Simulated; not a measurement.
# CrF3Li, PBE +U with spin-orbit coupling: a self-consistent calculation at fixed positions

Program: an electronic-structure code (development build), plane waves with its own PAW datasets. The cell is a known structure type with other elements put in, at an estimated volume. It was generated, and needn't be a real material.

## Input

Lengths are in Å, energies in eV and positions fractional. Keys for the starting density, mixing and convergence are left out.

```yaml
crystal:
  lattice:
    - [3.599046, 0.0, 0.0]
    - [0.0, 3.599046, 0.0]
    - [0.0, 0.0, 3.599046]
  atoms:
    - { symbol: Cr, position: [0.5, 0.5, 0.5], spin: 3, spin_axis: [1.0, 0.0, 0.0] }
    - { symbol: F, position: [0.5, 0.5, 0.0] }
    - { symbol: F, position: [0.0, 0.5, 0.5] }
    - { symbol: F, position: [0.5, 0.0, 0.5] }
    - { symbol: Li, position: [0.0, 0.0, 0.0] }
kpoints:
  mp_grid: { grid: [5, 5, 5], shift: [0.5, 0.5, 0.5] }
magnetization:
  noncollinear: true
  spin_orbit: true
scf:
  occupations: { method: gaussian, width: 0.0614 }
hamiltonian:
  pseudopotentials: { kind: paw_fr }
  xc: pbe
  hubbard:
    projectors: all-electron-ortho-atomic
    sites: [{ species: Cr, l: d, u_eff: 6.4 }]
basis:
  ecutwfc: 420
```

## Result

- Free energy: -6004.5148 eV per cell, -1200.9030 eV per atom (its zero depends on the PAW datasets)
- Energy extrapolated to zero smearing: -6004.5148 eV per cell
- Valence electrons: 38
- k-points at the start of the run: 125 (the crystal's symmetry wasn't imposed)
- Spin: spinor wavefunctions
- Total spin moment of the cell: about (2.1, 0.0, 0.0) μB

Electrons near each atom are the smooth valence density's integral over a sphere (radii in Å: Cr 1.40, F 0.96, Li 1.40). The spheres may overlap, only waves up to 11 Å⁻¹ are summed, and the values aren't ionic charges. The spin moments are the program's own, under a smooth weight round each atom that overlaps its neighbours', so an atom can show some of a neighbour's spin and they needn't add up to the total.

| Atom | Electrons | Spin moment (x, y, z), μB |
|---|---|---|
| Cr 1 | 16.12 | 1.79, 0.00, 0.00 |
| F 2 | 6.91 | 0.39, 0.00, 0.00 |
| F 3 | 6.91 | 0.32, 0.00, 0.00 |
| F 4 | 6.91 | 0.39, 0.00, 0.00 |
| Li 5 | 2.36 | 0.01, 0.00, 0.00 |

Eigenvalues of the Hubbard occupation matrices (spin and orbital together):

- Cr 1 3d: 0.06 0.07 0.15 0.15 0.16 0.16 0.99 0.99 0.99 0.99

Long-wave Fourier components of the smooth valence density, as its integral over the cell times exp(-iG·r), in electrons:

| h k l | d, Å | Re | Im |
|---|---|---|---|
| 0 0 1 | 3.599 | -14.5 | 0.00 |
| 0 1 0 | 3.599 | -14.5 | 0.00 |
| 1 0 0 | 3.599 | -14.4 | 0.00 |
| 0 1 1 | 2.545 | 5.23 | 0.00 |
| 0 1 -1 | 2.545 | 5.00 | 0.00 |
| 1 0 1 | 2.545 | 5.09 | 0.00 |
| 1 0 -1 | 2.545 | 5.09 | 0.00 |
| 1 1 0 | 2.545 | 5.09 | 0.00 |
| 1 -1 0 | 2.545 | 5.09 | 0.00 |
| 1 1 1 | 2.078 | 6.97 | 0.00 |
| 1 1 -1 | 2.078 | 7.06 | 0.00 |
| 1 -1 1 | 2.078 | 7.06 | 0.00 |
| 1 -1 -1 | 2.078 | 6.97 | 0.00 |
| 0 0 2 | 1.800 | 18.0 | 0.00 |

This state isn't known to be the ground state.
